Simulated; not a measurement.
# La7P8, PBE: a self-consistent calculation at fixed positions

Program: an electronic-structure code (development build), plane waves with its own PAW datasets. The cell is a crystal's, with a point defect. It was generated, and needn't be a real material.

## Input

Lengths are in Å, energies in eV and positions fractional. Keys for the starting density, mixing and convergence are left out.

```yaml
crystal:
  lattice:
    - [-2.913025, 5.769519, 2.89296]
    - [5.783855, -0.015435, 5.774596]
    - [2.873335, 5.745264, -2.884141]
  atoms:
    - { symbol: La, position: [0.991923, 0.007432, 0.018104] }
    - { symbol: La, position: [0.007818, 0.519252, 0.997412] }
    - { symbol: La, position: [0.489991, 0.736811, 0.998857] }
    - { symbol: La, position: [0.514384, 0.000894, 0.487105] }
    - { symbol: La, position: [0.481601, 0.251278, 0.017055] }
    - { symbol: La, position: [0.993284, 0.246828, 0.496746] }
    - { symbol: La, position: [0.998008, 0.755546, 0.516413] }
    - { symbol: P, position: [0.2612, 0.500867, 0.244238] }
    - { symbol: P, position: [0.26885, 0.015919, 0.249623] }
    - { symbol: P, position: [0.753263, 0.764323, 0.254244] }
    - { symbol: P, position: [0.735572, 0.992694, 0.769004] }
    - { symbol: P, position: [0.762324, 0.26064, 0.240453] }
    - { symbol: P, position: [0.739563, 0.503128, 0.758788] }
    - { symbol: P, position: [0.239732, 0.252148, 0.754646] }
    - { symbol: P, position: [0.255582, 0.740744, 0.749556] }
kpoints:
  mp_grid: { grid: [3, 3, 3], shift: [0.0, 0.5, 0.0] }
magnetization:
  spin_polarized: false
scf:
  occupations: { method: fermi_dirac }
  lower_state_search: "off"
hamiltonian:
  pseudopotentials: { kind: paw }
  xc: pbe
basis:
  ecutwfc: 420
```

## Result

- Free energy: -49812.0142 eV per cell, -3320.8009 eV per atom (its zero depends on the PAW datasets)
- Energy extrapolated to zero smearing: -49811.8334 eV per cell
- Valence electrons: 117
- k-points at the start of the run: 14
- Spin: not polarised

Electrons near each atom are the smooth valence density's integral over a sphere (radii in Å: La 1.40, P 1.39). The spheres may overlap, only waves up to 11 Å⁻¹ are summed, and the values aren't ionic charges.

| Atom | Electrons |
|---|---|
| La 1 | 8.33 |
| La 2 | 8.33 |
| La 3 | 8.36 |
| La 4 | 8.31 |
| La 5 | 8.37 |
| La 6 | 8.28 |
| La 7 | 8.27 |
| P 8 | 4.58 |
| P 9 | 4.73 |
| P 10 | 4.57 |
| P 11 | 4.63 |
| P 12 | 4.56 |
| P 13 | 4.50 |
| P 14 | 4.44 |
| P 15 | 4.57 |

Long-wave Fourier components of the smooth valence density, as its integral over the cell times exp(-iG·r), in electrons:

| h k l | d, Å | Re | Im |
|---|---|---|---|
| 0 1 0 | 8.173 | 8.82 | 0.46 |
| 1 0 0 | 6.685 | 7.78 | -0.26 |
| 0 0 1 | 6.648 | 9.81 | -1.72 |
| 1 0 1 | 5.757 | -7.94 | -0.83 |
| 1 -1 0 | 5.184 | -5.84 | 1.87 |
| 1 1 0 | 5.166 | -7.27 | 1.91 |
| 0 1 -1 | 5.160 | -5.94 | 2.16 |
| 0 1 1 | 5.155 | -10.9 | -1.69 |
| 1 -1 1 | 4.715 | 7.33 | -0.44 |
| 1 1 1 | 4.698 | 6.81 | 0.84 |
| 1 0 -1 | 4.088 | -6.04 | -2.48 |
| 0 2 0 | 4.087 | -6.06 | -2.66 |
| 1 -1 -1 | 3.659 | 5.76 | 0.36 |
| 1 1 -1 | 3.654 | 5.11 | 0.69 |

This state isn't known to be the ground state.
